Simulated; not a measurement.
# Mo2As4, a composed functional: a self-consistent calculation at fixed positions

Program: an electronic-structure code (development build), plane waves with its own PAW datasets. The cell matches entry 1528382 of the Crystallography Open Database, at 1.000 times its volume per atom.

## Input

Lengths are in Å, energies in eV and positions fractional. Keys for the starting density, mixing and convergence are left out.

```yaml
crystal:
  lattice:
    - [0.0, 3.299806, 0.0]
    - [4.533234, -1.649903, 0.0]
    - [-0.750526, 1.649903, -6.726935]
  atoms:
    - { symbol: Mo, position: [0.8452, 0.3922, 0.7018] }
    - { symbol: Mo, position: [0.1548, 0.6078, 0.2982] }
    - { symbol: As, position: [0.1665, 0.2568, 0.9688] }
    - { symbol: As, position: [0.8785, 0.7432, 0.0312] }
    - { symbol: As, position: [0.5933, 0.8021, 0.6067] }
    - { symbol: As, position: [0.3979, 0.1979, 0.3933] }
kpoints:
  mp_grid: { grid: [6, 4, 3], shift: [0.5, 0.0, 0.5] }
magnetization:
  spin_polarized: false
scf:
  occupations: { method: fermi_dirac }
  lower_state_search: "off"
hamiltonian:
  pseudopotentials: { kind: paw }
  xc: { exchange: rpw86, correlation: pbe }
basis:
  ecutwfc: 420
```

## Result

- Free energy: -29548.5012 eV per cell, -4924.7502 eV per atom (its zero depends on the PAW datasets)
- Energy extrapolated to zero smearing: -29548.4642 eV per cell
- Valence electrons: 88
- k-points at the start of the run: 36
- Spin: not polarised

Electrons near each atom are the smooth valence density's integral over a sphere (radii in Å: Mo 1.40, As 1.40). The spheres may overlap, only waves up to 11 Å⁻¹ are summed, and the values aren't ionic charges.

| Atom | Electrons |
|---|---|
| Mo 1 | 12.85 |
| Mo 2 | 12.85 |
| As 3 | 14.36 |
| As 4 | 14.36 |
| As 5 | 14.26 |
| As 6 | 14.26 |

Long-wave Fourier components of the smooth valence density, as the integral over the cell of the density times exp(-iG·r), in electrons:

| h k l | d, Å | Re | Im |
|---|---|---|---|
| 0 0 1 | 6.727 | -1.95 | 0.00 |
| 0 1 0 | 4.505 | -9.61 | 0.00 |
| 0 1 -1 | 3.951 | -4.82 | 0.00 |
| 0 1 1 | 3.565 | -0.27 | 0.00 |
| 0 0 2 | 3.364 | 10.6 | 0.00 |
| 1 0 0 | 3.045 | 4.70 | -2.22 |
| 1 -1 1 | 3.045 | 4.71 | -2.22 |
| 1 0 1 | 2.995 | 5.97 | -1.99 |
| 1 -1 0 | 2.995 | 5.97 | -1.99 |
| 0 1 -2 | 2.851 | -10.1 | 0.00 |
| 1 0 -1 | 2.596 | 34.4 | -0.65 |
| 1 -1 2 | 2.596 | 34.4 | -0.65 |
| 0 1 2 | 2.562 | 27.7 | 0.00 |
| 1 0 2 | 2.505 | 21.8 | -1.99 |

This state isn't known to be the ground state.
